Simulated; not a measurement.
# LaGa6, r2SCAN: a self-consistent calculation at fixed positions

Program: an electronic-structure code (development build), plane waves with its own PAW datasets. The cell is a known structure type with other elements put in, at an estimated volume. It was generated, and needn't be a real material.

## Input

Lengths are in Å, energies in eV and positions fractional. Keys for the starting density, mixing and convergence are left out.

```yaml
crystal:
  lattice:
    - [5.286997, 0.0, 0.0]
    - [0.0, 5.286997, 0.0]
    - [0.0, 0.0, 5.286997]
  atoms:
    - { symbol: La, position: [0.0, 0.0, 0.0] }
    - { symbol: Ga, position: [0.19853, 0.5, 0.5] }
    - { symbol: Ga, position: [0.5, 0.19853, 0.5] }
    - { symbol: Ga, position: [0.80147, 0.5, 0.5] }
    - { symbol: Ga, position: [0.5, 0.80147, 0.5] }
    - { symbol: Ga, position: [0.5, 0.5, 0.19853] }
    - { symbol: Ga, position: [0.5, 0.5, 0.80147] }
kpoints:
  mp_grid: { grid: [4, 4, 4], shift: [0.0, 0.0, 0.0] }
magnetization:
  spin_polarized: false
scf:
  occupations: { method: fermi_dirac }
  lower_state_search: "off"
hamiltonian:
  pseudopotentials: { kind: paw }
  xc: r2scan
basis:
  ecutwfc: 500
```

## Result

- Free energy: -29001.5741 eV per cell, -4143.0820 eV per atom (its zero depends on the PAW datasets)
- Energy extrapolated to zero smearing: -29001.5330 eV per cell
- Valence electrons: 89
- k-points at the start of the run: 10
- Spin: not polarised

Electrons near each atom are the smooth valence density's integral over a sphere (radii in Å: La 1.40, Ga 1.40). The spheres may overlap, only waves up to 11 Å⁻¹ are summed, and the values aren't ionic charges.

| Atom | Electrons |
|---|---|
| La 1 | 7.98 |
| Ga 2 | 13.01 |
| Ga 3 | 13.01 |
| Ga 4 | 13.01 |
| Ga 5 | 13.01 |
| Ga 6 | 13.01 |
| Ga 7 | 13.01 |

Long-wave Fourier components of the smooth valence density, as its integral over the cell times exp(-iG·r), in electrons:

| h k l | d, Å | Re | Im |
|---|---|---|---|
| 0 0 1 | 5.287 | -30.9 | 0.00 |
| 0 1 0 | 5.287 | -30.9 | 0.00 |
| 1 0 0 | 5.287 | -30.9 | 0.00 |
| 0 1 1 | 3.739 | 12.7 | 0.00 |
| 0 1 -1 | 3.739 | 12.7 | 0.00 |
| 1 0 1 | 3.739 | 12.7 | 0.00 |
| 1 0 -1 | 3.739 | 12.7 | 0.00 |
| 1 1 0 | 3.739 | 12.7 | 0.00 |
| 1 -1 0 | 3.739 | 12.7 | 0.00 |
| 1 1 1 | 3.052 | 21.7 | 0.00 |
| 1 1 -1 | 3.052 | 21.7 | 0.00 |
| 1 -1 1 | 3.052 | 21.7 | 0.00 |
| 1 -1 -1 | 3.052 | 21.7 | 0.00 |
| 0 0 2 | 2.643 | 23.5 | 0.00 |

This state isn't known to be the ground state.
